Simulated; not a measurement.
# Hg2O2Sr, LC-ωPBE: a self-consistent calculation at fixed positions

Program: an electronic-structure code (development build), plane waves with its own PAW datasets. The cell is a known structure type with other elements put in, at an estimated volume. It was generated, and needn't be a real material.

## Input

Lengths are in Å, energies in eV and positions fractional. Keys for the starting density, mixing and convergence are left out.

```yaml
crystal:
  lattice:
    - [2.484205, 4.302763, 0.0]
    - [-2.484205, 4.302763, 0.0]
    - [0.0, 0.0, 5.183711]
  atoms:
    - { symbol: Hg, position: [0.3333, 0.3334, 0.0976] }
    - { symbol: Hg, position: [0.6667, 0.6666, 0.9024] }
    - { symbol: O, position: [0.3333, 0.3334, 0.4589] }
    - { symbol: O, position: [0.6667, 0.6666, 0.5411] }
    - { symbol: Sr, position: [0.0, 0.0, 0.0] }
kpoints:
  mp_grid: { grid: [3, 3, 2], shift: [0, 0, 0] }
magnetization:
  spin_polarized: false
scf:
  occupations: { method: fermi_dirac }
hamiltonian:
  pseudopotentials: { kind: paw }
  xc: lc_wpbe
basis:
  ecutwfc: 420
```

## Result

The hybrid ran on the mesh above. Its free energy and density were then corrected to a 4×4×4 mesh, by adding the change that a PBE run showed between the two meshes.

- Free energy: -32277.3846 eV per cell, -6455.4769 eV per atom (its zero depends on the PAW datasets)
- Valence electrons: 62
- k-points at the start of the run: 8
- Spin: not polarised

Electrons near each atom are the smooth valence density's integral over a sphere (radii in Å: Hg 1.40, O 0.95, Sr 1.40). The spheres may overlap, only waves up to 11 Å⁻¹ are summed, and the values aren't ionic charges.

| Atom | Electrons |
|---|---|
| Hg 1 | 18.97 |
| Hg 2 | 18.97 |
| O 3 | 5.53 |
| O 4 | 5.53 |
| Sr 5 | 8.07 |

Long-wave Fourier components of the smooth valence density, as its integral over the cell times exp(-iG·r), in electrons:

| h k l | d, Å | Re | Im |
|---|---|---|---|
| 0 0 1 | 5.184 | 23.7 | 0.00 |
| 0 1 0 | 4.303 | -14.7 | 0.00 |
| 1 0 0 | 4.303 | -14.7 | 0.00 |
| 1 1 0 | 4.303 | -14.7 | 0.00 |
| 0 1 1 | 3.311 | -16.6 | 0.00 |
| 0 1 -1 | 3.311 | 14.0 | 0.00 |
| 1 0 1 | 3.311 | -16.6 | 0.00 |
| 1 0 -1 | 3.311 | 14.0 | 0.00 |
| 1 1 1 | 3.311 | 14.0 | 0.00 |
| 1 1 -1 | 3.311 | -16.6 | 0.00 |
| 0 0 2 | 2.592 | 18.8 | 0.00 |
| 1 2 0 | 2.484 | 31.7 | 0.00 |
| 1 -1 0 | 2.484 | 31.7 | 0.00 |
| 2 1 0 | 2.484 | 31.7 | 0.00 |

This state isn't known to be the ground state.
